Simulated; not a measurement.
# Cs3AlF6, a composed functional: a self-consistent calculation at fixed positions

Program: an electronic-structure code (development build), plane waves with its own PAW datasets. The cell is a slab in vacuum. It was generated, and needn't be a real material.

## Input

Lengths are in Å, energies in eV and positions fractional. Keys for the starting density, mixing and convergence are left out.

```yaml
crystal:
  lattice:
    - [6.522225, 0.0, 0.0]
    - [3.231529, 5.738219, 0.0]
    - [0.0, 0.0, 15.504963]
  atoms:
    - { symbol: Cs, position: [0.488856, 0.493819, 0.228069] }
    - { symbol: Cs, position: [0.783879, 0.82848, 0.047032] }
    - { symbol: Cs, position: [0.162707, 0.104443, 0.145327] }
    - { symbol: Al, position: [0.83509, 0.811099, 0.313697] }
    - { symbol: F, position: [0.310909, 0.399768, 0.030542] }
    - { symbol: F, position: [0.743777, 0.325066, 0.028889] }
    - { symbol: F, position: [0.913999, 0.918488, 0.249285] }
    - { symbol: F, position: [0.572349, 0.927045, 0.237609] }
    - { symbol: F, position: [0.970596, 0.541385, 0.257613] }
    - { symbol: F, position: [0.36834, 0.646854, 0.033998] }
kpoints:
  mp_grid: { grid: [3, 3, 1], shift: [0.5, 0.0, 0.0] }
magnetization:
  spin_polarized: false
scf:
  occupations: { method: fermi_dirac }
  lower_state_search: "off"
hamiltonian:
  pseudopotentials: { kind: paw }
  xc:
    exchange: { pbe: { weight: 1.0, kappa: 0.634, mu: 0.1711 } }
    correlation: pbesol
basis:
  ecutwfc: 420
```

## Result

- Free energy: -22254.1933 eV per cell, -2225.4193 eV per atom (its zero depends on the PAW datasets)
- Energy extrapolated to zero smearing: -22254.0238 eV per cell
- Valence electrons: 72
- k-points at the start of the run: 5
- Spin: not polarised

Electrons near each atom are the smooth valence density's integral over a sphere (radii in Å: Cs 1.40, Al 1.40, F 0.96). The spheres may overlap, only waves up to 11 Å⁻¹ are summed, and the values aren't ionic charges.

| Atom | Electrons |
|---|---|
| Cs 1 | 6.67 |
| Cs 2 | 6.66 |
| Cs 3 | 6.70 |
| Al 4 | 4.90 |
| F 5 | 6.50 |
| F 6 | 6.56 |
| F 7 | 6.88 |
| F 8 | 6.71 |
| F 9 | 6.72 |
| F 10 | 6.50 |

Long-wave Fourier components of the smooth valence density, as its integral over the cell times exp(-iG·r), in electrons:

| h k l | d, Å | Re | Im |
|---|---|---|---|
| 0 0 1 | 15.505 | 34.4 | -45.0 |
| 0 0 2 | 7.753 | -5.57 | -20.0 |
| 0 1 0 | 5.738 | -4.81 | 6.24 |
| 1 0 0 | 5.683 | -1.74 | 5.06 |
| 1 1 0 | 5.658 | 0.83 | 9.01 |
| 0 1 1 | 5.381 | 0.14 | -4.44 |
| 0 1 -1 | 5.381 | -13.7 | -0.12 |
| 1 0 1 | 5.336 | -0.79 | -4.53 |
| 1 0 -1 | 5.336 | -10.8 | 0.34 |
| 1 1 1 | 5.315 | 12.1 | 7.16 |
| 1 1 -1 | 5.315 | 2.23 | -2.16 |
| 0 0 3 | 5.168 | 13.0 | 7.60 |
| 0 1 2 | 4.612 | -12.8 | -8.52 |
| 0 1 -2 | 4.612 | -7.88 | -7.03 |

This state isn't known to be the ground state.
